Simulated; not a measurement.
# Ga4P4, PBE: a self-consistent calculation at fixed positions

Program: an electronic-structure code (development build), plane waves with its own PAW datasets. The cell is disordered. It was generated, and needn't be a real material.

## Input

Lengths are in Å, energies in eV and positions fractional. Keys for the starting density, mixing and convergence are left out.

```yaml
crystal:
  lattice:
    - [5.447881, 0.336965, 0.302692]
    - [1.351137, 5.347564, 1.341691]
    - [-0.422601, 0.582222, 6.517393]
  atoms:
    - { symbol: Ga, position: [0.988245, 0.272854, 0.076511] }
    - { symbol: Ga, position: [0.88679, 0.712325, 0.255324] }
    - { symbol: Ga, position: [0.516471, 0.183979, 0.938968] }
    - { symbol: Ga, position: [0.353243, 0.717168, 0.98253] }
    - { symbol: P, position: [0.342525, 0.304504, 0.4958] }
    - { symbol: P, position: [0.331774, 0.818613, 0.387958] }
    - { symbol: P, position: [0.750784, 0.676571, 0.683428] }
    - { symbol: P, position: [0.877369, 0.130873, 0.517196] }
kpoints:
  mp_grid: { grid: [4, 4, 3], shift: [0.0, 0.5, 0.0] }
magnetization:
  spin_polarized: false
scf:
  occupations: { method: fermi_dirac }
  lower_state_search: "off"
hamiltonian:
  pseudopotentials: { kind: paw }
  xc: pbe
basis:
  ecutwfc: 420
```

## Result

- Free energy: -18150.8565 eV per cell, -2268.8571 eV per atom (its zero depends on the PAW datasets)
- Energy extrapolated to zero smearing: -18150.7892 eV per cell
- Valence electrons: 72
- k-points at the start of the run: 24
- Spin: not polarised

Electrons near each atom are the smooth valence density's integral over a sphere (radii in Å: Ga 1.40, P 1.39). The spheres may overlap, only waves up to 11 Å⁻¹ are summed, and the values aren't ionic charges.

| Atom | Electrons |
|---|---|
| Ga 1 | 11.68 |
| Ga 2 | 11.68 |
| Ga 3 | 11.64 |
| Ga 4 | 11.61 |
| P 5 | 3.97 |
| P 6 | 4.05 |
| P 7 | 3.99 |
| P 8 | 3.96 |

Long-wave Fourier components of the smooth valence density, as its integral over the cell times exp(-iG·r), in electrons:

| h k l | d, Å | Re | Im |
|---|---|---|---|
| 0 0 1 | 6.212 | 20.0 | -10.0 |
| 1 0 0 | 5.170 | 0.65 | 0.34 |
| 0 1 0 | 5.116 | -0.90 | 0.94 |
| 0 1 1 | 4.768 | 6.62 | -3.86 |
| 1 1 0 | 4.426 | -2.82 | -0.36 |
| 1 0 -1 | 4.202 | -9.47 | 10.5 |
| 1 1 1 | 3.968 | 2.50 | 1.10 |
| 1 0 1 | 3.780 | -2.77 | -21.1 |
| 0 1 -1 | 3.445 | -7.38 | -9.03 |
| 1 1 -1 | 3.325 | 6.45 | -9.73 |
| 1 -1 -1 | 3.174 | -12.1 | 9.52 |
| 1 -1 0 | 3.159 | -6.84 | 0.53 |
| 0 1 2 | 3.138 | -1.31 | -11.2 |
| 0 0 2 | 3.106 | 14.2 | 1.56 |

This state isn't known to be the ground state.
